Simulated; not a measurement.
# OsSe, HSE06: a self-consistent calculation at fixed positions

Program: an electronic-structure code (development build), plane waves with its own PAW datasets. The cell is a known structure type with other elements put in, then strained and with its atoms displaced. It was generated, and needn't be a real material.

## Input

Lengths are in Å, energies in eV and positions fractional. Keys for the starting density, mixing and convergence are left out.

```yaml
crystal:
  lattice:
    - [-0.077465, 2.818358, 2.678077]
    - [2.60535, -0.063466, 2.664078]
    - [2.616641, 2.81565, -0.074757]
  atoms:
    - { symbol: Os, position: [0.012721, 0.988798, 0.092836] }
    - { symbol: Se, position: [0.425052, 0.540361, 0.543929] }
kpoints:
  mp_grid: { grid: [3, 3, 3], shift: [0, 0, 0] }
magnetization:
  spin_polarized: false
scf:
  occupations: { method: gaussian, width: 0.0108 }
hamiltonian:
  pseudopotentials: { kind: paw }
  xc: hse06
basis:
  ecutwfc: 420
```

## Result

The hybrid ran on the mesh above. Its free energy and density were then corrected to a 6×6×6 mesh, by adding the change that a PBE run showed between the two meshes.

- Free energy: -16853.9629 eV per cell, -8426.9815 eV per atom (its zero depends on the PAW datasets)
- Valence electrons: 32
- k-points at the start of the run: 14
- Spin: not polarised

Electrons near each atom are the smooth valence density's integral over a sphere (radii in Å: Os 1.40, Se 1.40). The spheres may overlap, only waves up to 11 Å⁻¹ are summed, and the values aren't ionic charges.

| Atom | Electrons |
|---|---|
| Os 1 | 14.60 |
| Se 2 | 15.12 |

Long-wave Fourier components of the smooth valence density, as its integral over the cell times exp(-iG·r), in electrons:

| h k l | d, Å | Re | Im |
|---|---|---|---|
| 1 0 0 | 3.193 | -0.38 | -5.99 |
| 0 0 1 | 3.187 | -2.77 | -2.33 |
| 0 1 0 | 3.165 | -1.24 | 3.55 |
| 1 1 1 | 3.071 | -3.29 | -4.66 |
| 1 0 1 | 2.848 | 17.0 | -3.33 |
| 1 1 0 | 2.707 | 17.8 | 2.07 |
| 0 1 1 | 2.648 | 15.3 | -8.81 |
| 0 1 -1 | 1.984 | 11.8 | 3.30 |
| 1 -1 0 | 1.963 | 10.6 | 4.28 |
| 2 1 1 | 1.940 | 10.7 | -0.05 |
| 1 0 -1 | 1.925 | 9.69 | 7.38 |
| 1 1 2 | 1.916 | 8.82 | -6.83 |
| 1 2 1 | 1.862 | 10.8 | -4.46 |
| 1 -1 1 | 1.714 | -3.14 | -5.20 |

This state isn't known to be the ground state.
